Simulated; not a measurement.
# Ge2Cd2Ba, PBE: a self-consistent calculation at fixed positions

Program: an electronic-structure code (development build), plane waves with its own PAW datasets. The cell is strained, with displaced atoms. It was generated, and needn't be a real material.

## Input

Lengths are in Å, energies in eV and positions fractional. Keys for the starting density, mixing and convergence are left out.

```yaml
crystal:
  lattice:
    - [0.005231, 4.686099, -0.031844]
    - [4.746394, 0.005231, 0.008396]
    - [2.365546, 2.384601, -5.81334]
  atoms:
    - { symbol: Ge, position: [0.402773, 0.403435, 0.173922] }
    - { symbol: Ge, position: [0.610946, 0.619224, 0.755557] }
    - { symbol: Cd, position: [0.762552, 0.290942, 0.489938] }
    - { symbol: Cd, position: [0.277954, 0.810762, 0.427485] }
    - { symbol: Ba, position: [0.982082, 0.005562, 0.032626] }
kpoints:
  mp_grid: { grid: [4, 4, 3], shift: [0.5, 0.0, 0.5] }
magnetization:
  spin_polarized: false
scf:
  occupations: { method: fermi_dirac, width: 0.0495 }
  lower_state_search: "off"
hamiltonian:
  pseudopotentials: { kind: paw }
  xc: pbe
basis:
  ecutwfc: 420
```

## Result

- Free energy: -31049.7032 eV per cell, -6209.9406 eV per atom (its zero depends on the PAW datasets)
- Energy extrapolated to zero smearing: -31049.6956 eV per cell
- Valence electrons: 78
- k-points at the start of the run: 24
- Spin: not polarised

Electrons near each atom are the smooth valence density's integral over a sphere (radii in Å: Ge 1.40, Cd 1.40, Ba 1.40). The spheres may overlap, only waves up to 11 Å⁻¹ are summed, and the values aren't ionic charges.

| Atom | Electrons |
|---|---|
| Ge 1 | 12.97 |
| Ge 2 | 12.89 |
| Cd 3 | 18.74 |
| Cd 4 | 18.77 |
| Ba 5 | 7.40 |

Long-wave Fourier components of the smooth valence density, as its integral over the cell times exp(-iG·r), in electrons:

| h k l | d, Å | Re | Im |
|---|---|---|---|
| 0 0 1 | 5.801 | -20.4 | -9.01 |
| 0 1 0 | 4.399 | -10.3 | 0.46 |
| 0 1 1 | 4.388 | -8.47 | -4.42 |
| 1 0 1 | 4.365 | -17.0 | -4.40 |
| 1 0 0 | 4.325 | -14.2 | 1.63 |
| 1 1 1 | 3.338 | -3.84 | 7.02 |
| 1 -1 0 | 3.331 | -3.82 | -4.33 |
| 0 1 -1 | 3.003 | 5.25 | 2.04 |
| 1 0 2 | 3.003 | 18.7 | 5.46 |
| 0 1 2 | 2.993 | 1.25 | -0.58 |
| 1 0 -1 | 2.963 | 16.4 | -3.37 |
| 1 -1 1 | 2.904 | 30.5 | 12.1 |
| 1 1 2 | 2.902 | 33.0 | 2.45 |
| 0 0 2 | 2.901 | 8.94 | 3.61 |

This state isn't known to be the ground state.
